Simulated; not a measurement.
# Zn6P4, a composed functional: a self-consistent calculation at fixed positions

Program: an electronic-structure code (development build), plane waves with its own PAW datasets. The cell is strained, with displaced atoms. It was generated, and needn't be a real material.

## Input

Lengths are in Å, energies in eV and positions fractional. Keys for the starting density, mixing and convergence are left out.

```yaml
crystal:
  lattice:
    - [5.87624, 0.131216, -0.063994]
    - [0.131216, 5.518314, 0.007006]
    - [-0.063994, 0.007006, 5.99923]
  atoms:
    - { symbol: Zn, position: [0.980869, 0.533019, 0.5048] }
    - { symbol: Zn, position: [0.989731, 0.463018, 0.053345] }
    - { symbol: Zn, position: [0.451082, 0.99567, 0.420868] }
    - { symbol: Zn, position: [0.033008, 0.987819, 0.504577] }
    - { symbol: Zn, position: [0.504372, 0.02443, 0.027596] }
    - { symbol: Zn, position: [0.464187, 0.513681, 0.011374] }
    - { symbol: P, position: [0.295651, 0.201403, 0.194915] }
    - { symbol: P, position: [0.196391, 0.741821, 0.723521] }
    - { symbol: P, position: [0.736018, 0.739026, 0.247534] }
    - { symbol: P, position: [0.789928, 0.283221, 0.707784] }
kpoints:
  mp_grid: { grid: [2, 2, 2], shift: [0, 0, 0] }
magnetization:
  spin_polarized: false
scf:
  occupations: { method: fermi_dirac, width: 0.0919 }
hamiltonian:
  pseudopotentials: { kind: paw }
  xc: { preset: r2scan0, exx: 0.245 }
total_charge: -2
basis:
  ecutwfc: 500
```

## Result

The hybrid ran on the mesh above. Its free energy and density were then corrected to a 3×3×3 mesh, by adding the change that an r2SCAN run showed between the two meshes.

- Free energy: -22960.5114 eV per cell, -2296.0511 eV per atom (its zero depends on the PAW datasets)
- Valence electrons: 94
- k-points at the start of the run: 8
- Spin: not polarised

Electrons near each atom are the smooth valence density's integral over a sphere (radii in Å: Zn 1.40, P 1.39). The spheres may overlap, only waves up to 11 Å⁻¹ are summed, and the values aren't ionic charges.

| Atom | Electrons |
|---|---|
| Zn 1 | 11.86 |
| Zn 2 | 11.38 |
| Zn 3 | 11.86 |
| Zn 4 | 11.73 |
| Zn 5 | 11.99 |
| Zn 6 | 11.41 |
| P 7 | 5.75 |
| P 8 | 4.92 |
| P 9 | 4.79 |
| P 10 | 4.64 |

Long-wave Fourier components of the smooth valence density, as its integral over the cell times exp(-iG·r), in electrons:

| h k l | d, Å | Re | Im |
|---|---|---|---|
| 0 0 1 | 5.998 | 0.20 | -10.5 |
| 1 0 0 | 5.870 | 1.31 | -5.31 |
| 0 1 0 | 5.514 | 0.26 | 0.39 |
| 1 0 -1 | 4.242 | -20.6 | -6.25 |
| 1 0 1 | 4.151 | -22.5 | 7.91 |
| 1 1 0 | 4.115 | -18.7 | -4.07 |
| 0 1 1 | 4.066 | -17.9 | -10.3 |
| 0 1 -1 | 4.053 | -16.4 | -2.45 |
| 1 -1 0 | 3.930 | -19.0 | -7.38 |
| 1 1 -1 | 3.414 | -0.12 | -13.1 |
| 1 1 1 | 3.373 | -4.36 | 19.7 |
| 1 -1 -1 | 3.313 | 1.75 | 10.5 |
| 1 -1 1 | 3.262 | -0.69 | 9.96 |
| 0 0 2 | 2.999 | 37.8 | -6.16 |

This state isn't known to be the ground state.
